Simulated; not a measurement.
# Pr4Pt8, PBE: a self-consistent calculation at fixed positions

Program: an electronic-structure code (development build), plane waves with its own PAW datasets. The cell matches entry 1538203 of the Crystallography Open Database, at 1.019 times its volume per atom.

## Input

Lengths are in Å, energies in eV and positions fractional. Keys for the starting density, mixing and convergence are left out.

```yaml
crystal:
  lattice:
    - [3.87854548, 3.87854548, 7.75709096]
    - [-3.87854548, 3.87854548, 0.0]
    - [3.87854548, 3.87854548, 0.0]
  atoms:
    - { symbol: Pr, position: [0.0, 0.0, 0.0], spin: 2.0 }
    - { symbol: Pr, position: [0.5, 0.5, 0.0], spin: 2.0 }
    - { symbol: Pr, position: [0.25, 0.0, 0.25], spin: 2.0 }
    - { symbol: Pr, position: [0.75, 0.5, 0.25], spin: 2.0 }
    - { symbol: Pt, position: [0.125, 0.5, 0.625] }
    - { symbol: Pt, position: [0.625, 0.0, 0.625] }
    - { symbol: Pt, position: [0.375, 0.75, 0.625] }
    - { symbol: Pt, position: [0.875, 0.25, 0.625] }
    - { symbol: Pt, position: [0.125, 0.5, 0.125] }
    - { symbol: Pt, position: [0.625, 0.0, 0.125] }
    - { symbol: Pt, position: [0.375, 0.25, 0.625] }
    - { symbol: Pt, position: [0.875, 0.75, 0.625] }
kpoints:
  mp_grid: { grid: [3, 4, 4], shift: [0.5, 0.5, 0.0] }
magnetization:
  spin_polarized: true
scf:
  occupations: { method: fermi_dirac }
hamiltonian:
  pseudopotentials: { kind: paw }
  xc: pbe
basis:
  ecutwfc: 420
```

## Result

- Free energy: -127935.1612 eV per cell, -10661.2634 eV per atom (its zero depends on the PAW datasets)
- Energy extrapolated to zero smearing: -127934.7533 eV per cell
- Valence electrons: 196
- k-points at the start of the run: 24 (the crystal's symmetry wasn't imposed)
- Spin: collinear
- Total spin moment of the cell: about 8.8 μB

Electrons near each atom are the smooth valence density's integral over a sphere (radii in Å: Pr 1.40, Pt 1.40). The spheres may overlap, only waves up to 11 Å⁻¹ are summed, and the values aren't ionic charges. The spin moments are the program's own, from other spheres that don't overlap.

| Atom | Electrons | Spin moment, μB |
|---|---|---|
| Pr 1 | 10.51 | 2.16 |
| Pr 2 | 10.51 | 2.16 |
| Pr 3 | 10.51 | 2.16 |
| Pr 4 | 10.51 | 2.16 |
| Pt 5 | 17.07 | -0.06 |
| Pt 6 | 17.07 | -0.06 |
| Pt 7 | 17.07 | -0.07 |
| Pt 8 | 17.07 | -0.07 |
| Pt 9 | 17.07 | -0.06 |
| Pt 10 | 17.07 | -0.06 |
| Pt 11 | 17.07 | -0.07 |
| Pt 12 | 17.07 | -0.07 |

Long-wave Fourier components of the smooth valence density, as its integral over the cell times exp(-iG·r), in electrons:

| h k l | d, Å | Re | Im |
|---|---|---|---|
| 0 0 1 | 4.479 | -23.0 | 23.0 |
| 1 1 0 | 4.479 | -23.0 | 23.0 |
| 1 -1 0 | 4.479 | -23.0 | 23.0 |
| 2 0 1 | 4.479 | -23.0 | -23.0 |
| 0 2 0 | 2.743 | 19.4 | 0.00 |
| 1 1 -1 | 2.743 | 19.3 | 0.00 |
| 1 -1 -1 | 2.743 | 19.3 | 0.00 |
| 2 0 2 | 2.743 | 19.3 | 0.00 |
| 3 1 1 | 2.743 | 19.3 | 0.00 |
| 3 -1 1 | 2.743 | 19.3 | 0.00 |
| 0 2 1 | 2.339 | 30.4 | -30.4 |
| 0 2 -1 | 2.339 | 30.4 | 30.4 |
| 1 1 2 | 2.339 | 30.4 | 30.4 |
| 1 -1 2 | 2.339 | 30.4 | 30.4 |

This state isn't known to be the ground state. An open f shell has many self-consistent states, and a run often ends in a higher one.
